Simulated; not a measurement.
# La2Ge2Au2, a composed functional: a self-consistent calculation at fixed positions

Program: an electronic-structure code (development build), plane waves with its own PAW datasets. The cell is a known structure type with other elements put in, then strained and with its atoms displaced. It was generated, and needn't be a real material.

## Input

Lengths are in Å, energies in eV and positions fractional. Keys for the starting density, mixing and convergence are left out.

```yaml
crystal:
  lattice:
    - [2.386702, 3.876089, 0.01908]
    - [-2.264735, 3.805671, 0.019262]
    - [-0.00029, 0.035176, 7.239392]
  atoms:
    - { symbol: La, position: [0.969457, 0.010958, 0.019323] }
    - { symbol: La, position: [0.978685, 0.934475, 0.541822] }
    - { symbol: Ge, position: [0.361174, 0.364235, 0.299499] }
    - { symbol: Ge, position: [0.669451, 0.595413, 0.837774] }
    - { symbol: Au, position: [0.273527, 0.351733, 0.723557] }
    - { symbol: Au, position: [0.688928, 0.686989, 0.201032] }
kpoints:
  mp_grid: { grid: [5, 5, 3], shift: [0.5, 0.5, 0.5] }
magnetization:
  spin_polarized: false
scf:
  occupations: { method: fermi_dirac, width: 0.0232 }
  lower_state_search: "off"
hamiltonian:
  pseudopotentials: { kind: paw }
  xc: { exchange: pbe, correlation: pbe }
basis:
  ecutwfc: 420
```

## Result

- Free energy: -47391.6627 eV per cell, -7898.6104 eV per atom (its zero depends on the PAW datasets)
- Energy extrapolated to zero smearing: -47391.6626 eV per cell
- Valence electrons: 88
- k-points at the start of the run: 38
- Spin: not polarised

Electrons near each atom are the smooth valence density's integral over a sphere (radii in Å: La 1.40, Ge 1.40, Au 1.40). The spheres may overlap, only waves up to 11 Å⁻¹ are summed, and the values aren't ionic charges.

| Atom | Electrons |
|---|---|
| La 1 | 8.50 |
| La 2 | 8.36 |
| Ge 3 | 13.00 |
| Ge 4 | 13.21 |
| Au 5 | 18.08 |
| Au 6 | 18.10 |

Long-wave Fourier components of the smooth valence density, as the integral over the cell of the density times exp(-iG·r), in electrons:

| h k l | d, Å | Re | Im |
|---|---|---|---|
| 0 0 1 | 7.239 | 5.48 | 0.52 |
| 1 0 0 | 4.033 | -8.20 | 2.31 |
| 0 1 0 | 3.924 | -19.1 | 1.55 |
| 1 1 0 | 3.839 | -12.0 | 3.70 |
| 0 0 2 | 3.620 | -27.5 | -0.39 |
| 1 0 1 | 3.531 | 7.43 | 19.2 |
| 1 0 -1 | 3.516 | -10.7 | 7.98 |
| 0 1 1 | 3.457 | 6.72 | 5.52 |
| 0 1 -1 | 3.442 | -10.8 | 11.7 |
| 1 1 1 | 3.406 | -0.20 | -13.8 |
| 1 1 -1 | 3.378 | -0.81 | -15.6 |
| 1 0 2 | 2.700 | 16.9 | -2.08 |
| 1 0 -2 | 2.687 | 17.7 | 11.8 |
| 0 1 2 | 2.667 | 25.7 | -3.94 |

This state isn't known to be the ground state.
